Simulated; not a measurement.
# SeSc, PBEsol: a self-consistent calculation at fixed positions

Program: an electronic-structure code (development build), plane waves with its own PAW datasets. The cell is a known structure type with other elements put in, at an estimated volume. It was generated, and needn't be a real material.

## Input

Lengths are in Å, energies in eV and positions fractional. Keys for the starting density, mixing and convergence are left out.

```yaml
crystal:
  lattice:
    - [0.0, 2.772763, 2.772763]
    - [2.772763, 0.0, 2.772763]
    - [2.772763, 2.772763, 0.0]
  atoms:
    - { symbol: Se, position: [0.5, 0.5, 0.5] }
    - { symbol: Sc, position: [0.0, 0.0, 0.0] }
kpoints:
  mp_grid: { grid: [6, 6, 6], shift: [0.0, 0.0, 0.0] }
magnetization:
  spin_polarized: false
scf:
  occupations: { method: fermi_dirac }
  lower_state_search: "off"
hamiltonian:
  pseudopotentials: { kind: paw }
  xc: pbesol
basis:
  ecutwfc: 420
```

## Result

- Free energy: -7538.8893 eV per cell, -3769.4447 eV per atom (its zero depends on the PAW datasets)
- Energy extrapolated to zero smearing: -7538.8686 eV per cell
- Valence electrons: 27
- k-points at the start of the run: 16
- Spin: not polarised

Electrons near each atom are the smooth valence density's integral over a sphere (radii in Å: Se 1.40, Sc 1.40). The spheres may overlap, only waves up to 11 Å⁻¹ are summed, and the values aren't ionic charges.

| Atom | Electrons |
|---|---|
| Se 1 | 15.17 |
| Sc 2 | 9.51 |

Long-wave Fourier components of the smooth valence density, as its integral over the cell times exp(-iG·r), in electrons:

| h k l | d, Å | Re | Im |
|---|---|---|---|
| 0 0 1 | 3.202 | -4.71 | 0.00 |
| 0 1 0 | 3.202 | -4.71 | 0.00 |
| 1 0 0 | 3.202 | -4.71 | 0.00 |
| 1 1 1 | 3.202 | -4.71 | 0.00 |
| 0 1 1 | 2.773 | 16.2 | 0.00 |
| 1 0 1 | 2.773 | 16.2 | 0.00 |
| 1 1 0 | 2.773 | 16.2 | 0.00 |
| 0 1 -1 | 1.961 | 11.6 | 0.00 |
| 1 0 -1 | 1.961 | 11.6 | 0.00 |
| 1 1 2 | 1.961 | 11.6 | 0.00 |
| 1 2 1 | 1.961 | 11.6 | 0.00 |
| 1 -1 0 | 1.961 | 11.6 | 0.00 |
| 2 1 1 | 1.961 | 11.6 | 0.00 |
| 0 1 2 | 1.672 | -3.31 | 0.00 |

This state isn't known to be the ground state.
